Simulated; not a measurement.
# Ce4Ni8, r2SCAN: a self-consistent calculation at fixed positions

Program: an electronic-structure code (development build), plane waves with its own PAW datasets. The cell matches entry 1540987 of the Crystallography Open Database, at 0.968 times its volume per atom.

## Input

Lengths are in Å, energies in eV and positions fractional. Keys for the starting density, mixing and convergence are left out.

```yaml
crystal:
  lattice:
    - [0.0, 3.58518243, 3.58518243]
    - [7.17036486, 0.0, 7.17036486]
    - [3.58518243, 3.58518243, 0.0]
  atoms:
    - { symbol: Ce, position: [0.0, 0.0, 0.0], spin: 1.0 }
    - { symbol: Ce, position: [0.0, 0.5, 0.0], spin: -1.0 }
    - { symbol: Ce, position: [0.25, 0.125, 0.25], spin: 1.0 }
    - { symbol: Ce, position: [0.25, 0.625, 0.25], spin: -1.0 }
    - { symbol: Ni, position: [0.625, 0.3125, 0.625], spin: 2.0 }
    - { symbol: Ni, position: [0.625, 0.8125, 0.625], spin: -2.0 }
    - { symbol: Ni, position: [0.125, 0.3125, 0.625], spin: 2.0 }
    - { symbol: Ni, position: [0.125, 0.8125, 0.625], spin: -2.0 }
    - { symbol: Ni, position: [0.625, 0.3125, 0.125], spin: 2.0 }
    - { symbol: Ni, position: [0.625, 0.8125, 0.125], spin: -2.0 }
    - { symbol: Ni, position: [0.625, 0.0625, 0.625], spin: 2.0 }
    - { symbol: Ni, position: [0.625, 0.5625, 0.625], spin: -2.0 }
kpoints:
  mp_grid: { grid: [4, 2, 4], shift: [0.0, 0.5, 0.0] }
magnetization:
  spin_polarized: true
scf:
  occupations: { method: fermi_dirac }
hamiltonian:
  pseudopotentials: { kind: paw }
  xc: r2scan
basis:
  ecutwfc: 500
```

## Result

- Free energy: -73125.1486 eV per cell, -6093.7624 eV per atom (its zero depends on the PAW datasets)
- Energy extrapolated to zero smearing: -73124.8322 eV per cell
- Valence electrons: 192
- k-points at the start of the run: 5
- Spin: collinear
- Total spin moment of the cell: about -0.5 μB

Electrons near each atom are the smooth valence density's integral over a sphere (radii in Å: Ce 1.40, Ni 1.38). The spheres may overlap, only waves up to 11 Å⁻¹ are summed, and the values aren't ionic charges. The spin moments are the program's own, from other spheres that don't overlap.

| Atom | Electrons | Spin moment, μB |
|---|---|---|
| Ce 1 | 9.54 | -0.12 |
| Ce 2 | 9.54 | -0.12 |
| Ce 3 | 9.54 | -0.13 |
| Ce 4 | 9.54 | -0.12 |
| Ni 5 | 17.85 | 0.01 |
| Ni 6 | 17.85 | 0.00 |
| Ni 7 | 17.85 | 0.01 |
| Ni 8 | 17.85 | 0.00 |
| Ni 9 | 17.85 | 0.01 |
| Ni 10 | 17.85 | 0.00 |
| Ni 11 | 17.85 | 0.01 |
| Ni 12 | 17.85 | 0.01 |

Long-wave Fourier components of the smooth valence density, as its integral over the cell times exp(-iG·r), in electrons:

| h k l | d, Å | Re | Im |
|---|---|---|---|
| 0 0 1 | 4.140 | -29.7 | 29.7 |
| 0 2 0 | 4.140 | -29.6 | 29.6 |
| 1 0 0 | 4.140 | -29.7 | 29.7 |
| 1 2 1 | 4.140 | -29.7 | -29.7 |
| 1 4 1 | 2.535 | 12.6 | 0.00 |
| 2 2 1 | 2.535 | 12.7 | 0.00 |
| 0 2 -1 | 2.535 | 12.6 | 0.00 |
| 1 0 -1 | 2.535 | 12.7 | 0.00 |
| 1 2 2 | 2.535 | 12.7 | 0.00 |
| 1 -2 0 | 2.535 | 12.6 | 0.00 |
| 0 2 2 | 2.162 | 35.5 | 35.5 |
| 0 4 1 | 2.162 | 35.5 | 35.5 |
| 1 0 2 | 2.162 | 35.5 | 35.5 |
| 1 2 -1 | 2.162 | 35.5 | -35.5 |

This state isn't known to be the ground state. An open f shell has many self-consistent states, and a run often ends in a higher one.
